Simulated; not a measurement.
# Ho2Br4Co2, PBE: a self-consistent calculation at fixed positions

Program: an electronic-structure code (development build), plane waves with its own PAW datasets. The cell is a known structure type with other elements put in, then strained and with its atoms displaced. It was generated, and needn't be a real material.

## Input

Lengths are in Å, energies in eV and positions fractional. Keys for the starting density, mixing and convergence are left out.

```yaml
crystal:
  lattice:
    - [4.42116, 0.010283, -0.006126]
    - [2.18959, -9.032814, 0.009291]
    - [0.006067, 0.005994, -4.353678]
  atoms:
    - { symbol: Ho, position: [0.103966, 0.78399, 0.748458] }
    - { symbol: Ho, position: [0.894929, 0.213404, 0.243176] }
    - { symbol: Br, position: [0.256233, 0.501411, 0.262252] }
    - { symbol: Br, position: [0.748818, 0.509773, 0.754283] }
    - { symbol: Br, position: [0.451927, 0.084218, 0.743339] }
    - { symbol: Br, position: [0.534741, 0.917082, 0.254448] }
    - { symbol: Co, position: [0.666214, 0.643762, 0.239622] }
    - { symbol: Co, position: [0.326162, 0.361003, 0.746432] }
kpoints:
  mp_grid: { grid: [4, 2, 4], shift: [0.5, 0.0, 0.0] }
magnetization:
  spin_polarized: false
scf:
  occupations: { method: fermi_dirac }
  lower_state_search: "off"
hamiltonian:
  pseudopotentials: { kind: paw }
  xc: pbe
basis:
  ecutwfc: 420
```

## Result

- Free energy: -44020.2213 eV per cell, -5502.5277 eV per atom (its zero depends on the PAW datasets)
- Energy extrapolated to zero smearing: -44019.4258 eV per cell
- Valence electrons: 104
- k-points at the start of the run: 16
- Spin: not polarised

Electrons near each atom are the smooth valence density's integral over a sphere (radii in Å: Ho 1.40, Br 1.40, Co 1.39). The spheres may overlap, only waves up to 11 Å⁻¹ are summed, and the values aren't ionic charges.

| Atom | Electrons |
|---|---|
| Ho 1 | 18.87 |
| Ho 2 | 18.86 |
| Br 3 | 6.27 |
| Br 4 | 6.27 |
| Br 5 | 6.23 |
| Br 6 | 6.23 |
| Co 7 | 16.61 |
| Co 8 | 16.53 |

Long-wave Fourier components of the smooth valence density, as its integral over the cell times exp(-iG·r), in electrons:

| h k l | d, Å | Re | Im |
|---|---|---|---|
| 0 1 0 | 9.038 | -13.7 | 0.78 |
| 0 2 0 | 4.519 | -22.5 | -1.02 |
| 0 0 1 | 4.354 | 0.64 | 0.06 |
| 1 0 0 | 4.299 | 3.01 | -0.62 |
| 1 1 0 | 4.290 | 5.55 | -0.14 |
| 0 1 -1 | 3.926 | 4.58 | 0.83 |
| 0 1 1 | 3.918 | -5.15 | -0.41 |
| 1 -1 0 | 3.572 | 9.28 | 0.87 |
| 1 2 0 | 3.557 | 7.48 | -0.62 |
| 0 2 -1 | 3.140 | 30.8 | -1.89 |
| 0 2 1 | 3.131 | -32.5 | -0.93 |
| 1 0 1 | 3.064 | 35.1 | 2.51 |
| 1 1 1 | 3.059 | -36.6 | -2.59 |
| 1 0 -1 | 3.054 | -34.5 | 0.99 |

This state isn't known to be the ground state.
